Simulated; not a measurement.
# CsHgBr3, LC-ωPBE: a self-consistent calculation at fixed positions

Program: an electronic-structure code (development build), plane waves with its own PAW datasets. The cell matches entry 1010118 of the Crystallography Open Database, at 1.046 times its volume per atom.

## Input

Lengths are in Å, energies in eV and positions fractional. Keys for the starting density, mixing and convergence are left out.

```yaml
crystal:
  lattice:
    - [5.856828, 0.0, 0.0]
    - [0.0, 5.856828, 0.0]
    - [0.0, 0.0, 5.856828]
  atoms:
    - { symbol: Cs, position: [0.0, 0.0, 0.0] }
    - { symbol: Hg, position: [0.5, 0.5, 0.5] }
    - { symbol: Br, position: [0.0, 0.5, 0.5] }
    - { symbol: Br, position: [0.5, 0.0, 0.5] }
    - { symbol: Br, position: [0.5, 0.5, 0.0] }
kpoints:
  mp_grid: { grid: [2, 2, 2], shift: [0, 0, 0] }
magnetization:
  spin_polarized: false
scf:
  occupations: { method: fermi_dirac }
hamiltonian:
  pseudopotentials: { kind: paw }
  xc: lc_wpbe
basis:
  ecutwfc: 420
```

## Result

The hybrid ran on the mesh above. Its free energy and density were then corrected to a 3×3×3 mesh, by adding the change that a PBE run showed between the two meshes.

- Free energy: -27828.5218 eV per cell, -5565.7044 eV per atom (its zero depends on the PAW datasets)
- Valence electrons: 50
- k-points at the start of the run: 4
- Spin: not polarised

Electrons near each atom are the smooth valence density's integral over a sphere (radii in Å: Cs 1.40, Hg 1.40, Br 1.40). The spheres may overlap, only waves up to 11 Å⁻¹ are summed, and the values aren't ionic charges.

| Atom | Electrons |
|---|---|
| Cs 1 | 6.67 |
| Hg 2 | 18.14 |
| Br 3 | 6.08 |
| Br 4 | 6.08 |
| Br 5 | 6.08 |

Long-wave Fourier components of the smooth valence density, as its integral over the cell times exp(-iG·r), in electrons:

| h k l | d, Å | Re | Im |
|---|---|---|---|
| 0 0 1 | 5.857 | -16.4 | 0.00 |
| 0 1 0 | 5.857 | -16.4 | 0.00 |
| 1 0 0 | 5.857 | -16.4 | 0.00 |
| 0 1 1 | 4.141 | 15.4 | 0.00 |
| 0 1 -1 | 4.141 | 15.4 | 0.00 |
| 1 0 1 | 4.141 | 15.4 | 0.00 |
| 1 0 -1 | 4.141 | 15.4 | 0.00 |
| 1 1 0 | 4.141 | 15.4 | 0.00 |
| 1 -1 0 | 4.141 | 15.4 | 0.00 |
| 1 1 1 | 3.381 | 0.73 | 0.00 |
| 1 1 -1 | 3.381 | 0.73 | 0.00 |
| 1 -1 1 | 3.381 | 0.73 | 0.00 |
| 1 -1 -1 | 3.381 | 0.73 | 0.00 |
| 0 0 2 | 2.928 | 23.2 | 0.00 |

This state isn't known to be the ground state.
